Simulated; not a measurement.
# Gd3Pd3Ag3, PBE: a self-consistent calculation at fixed positions

Program: an electronic-structure code (development build), plane waves with its own PAW datasets. The cell is a known structure type with other elements put in, then strained and with its atoms displaced. It was generated, and needn't be a real material.

## Input

Lengths are in Å, energies in eV and positions fractional. Keys for the starting density, mixing and convergence are left out.

```yaml
crystal:
  lattice:
    - [3.811358, 6.631014, -0.047553]
    - [-3.786607, 6.616724, -0.016859]
    - [-0.015861, -0.019216, 3.967967]
  atoms:
    - { symbol: Gd, position: [0.620343, 0.422106, 0.009802] }
    - { symbol: Gd, position: [0.381534, 0.056663, 0.889796] }
    - { symbol: Gd, position: [0.000292, 0.565079, 0.99263] }
    - { symbol: Pd, position: [0.028496, 0.981698, 0.991474] }
    - { symbol: Pd, position: [0.662176, 0.682211, 0.439656] }
    - { symbol: Pd, position: [0.335774, 0.348386, 0.449515] }
    - { symbol: Ag, position: [0.288605, 0.745946, 0.398216] }
    - { symbol: Ag, position: [0.731784, 0.012458, 0.44841] }
    - { symbol: Ag, position: [0.003417, 0.252169, 0.468719] }
kpoints:
  mp_grid: { grid: [3, 3, 5], shift: [0.5, 0.0, 0.5] }
magnetization:
  spin_polarized: false
scf:
  occupations: { method: fermi_dirac }
  lower_state_search: "off"
hamiltonian:
  pseudopotentials: { kind: paw }
  xc: pbe
basis:
  ecutwfc: 420
```

## Result

- Free energy: -71669.7535 eV per cell, -7963.3059 eV per atom (its zero depends on the PAW datasets)
- Energy extrapolated to zero smearing: -71668.3985 eV per cell
- Valence electrons: 165
- k-points at the start of the run: 23
- Spin: not polarised

Electrons near each atom are the smooth valence density's integral over a sphere (radii in Å: Gd 1.40, Pd 1.40, Ag 1.40). The spheres may overlap, only waves up to 11 Å⁻¹ are summed, and the values aren't ionic charges.

| Atom | Electrons |
|---|---|
| Gd 1 | 15.84 |
| Gd 2 | 15.86 |
| Gd 3 | 15.83 |
| Pd 4 | 17.27 |
| Pd 5 | 17.35 |
| Pd 6 | 17.35 |
| Ag 7 | 18.17 |
| Ag 8 | 18.04 |
| Ag 9 | 18.14 |

Long-wave Fourier components of the smooth valence density, as its integral over the cell times exp(-iG·r), in electrons:

| h k l | d, Å | Re | Im |
|---|---|---|---|
| 1 1 0 | 6.624 | 2.50 | -7.20 |
| 1 0 0 | 6.601 | 3.04 | -2.90 |
| 0 1 0 | 6.580 | 3.06 | -4.53 |
| 0 0 1 | 3.968 | -17.6 | -17.4 |
| 2 1 0 | 3.824 | 6.05 | -8.42 |
| 1 2 0 | 3.812 | 13.2 | 13.1 |
| 1 -1 0 | 3.799 | 10.3 | 3.71 |
| 1 0 -1 | 3.418 | 9.74 | -2.69 |
| 1 1 -1 | 3.418 | 4.70 | 9.76 |
| 0 1 1 | 3.401 | 7.86 | 7.98 |
| 0 1 -1 | 3.395 | -8.52 | -7.84 |
| 1 1 1 | 3.389 | 8.84 | -11.9 |
| 1 0 1 | 3.383 | 14.8 | -1.42 |
| 2 2 0 | 3.312 | 10.3 | -11.1 |

This state isn't known to be the ground state.
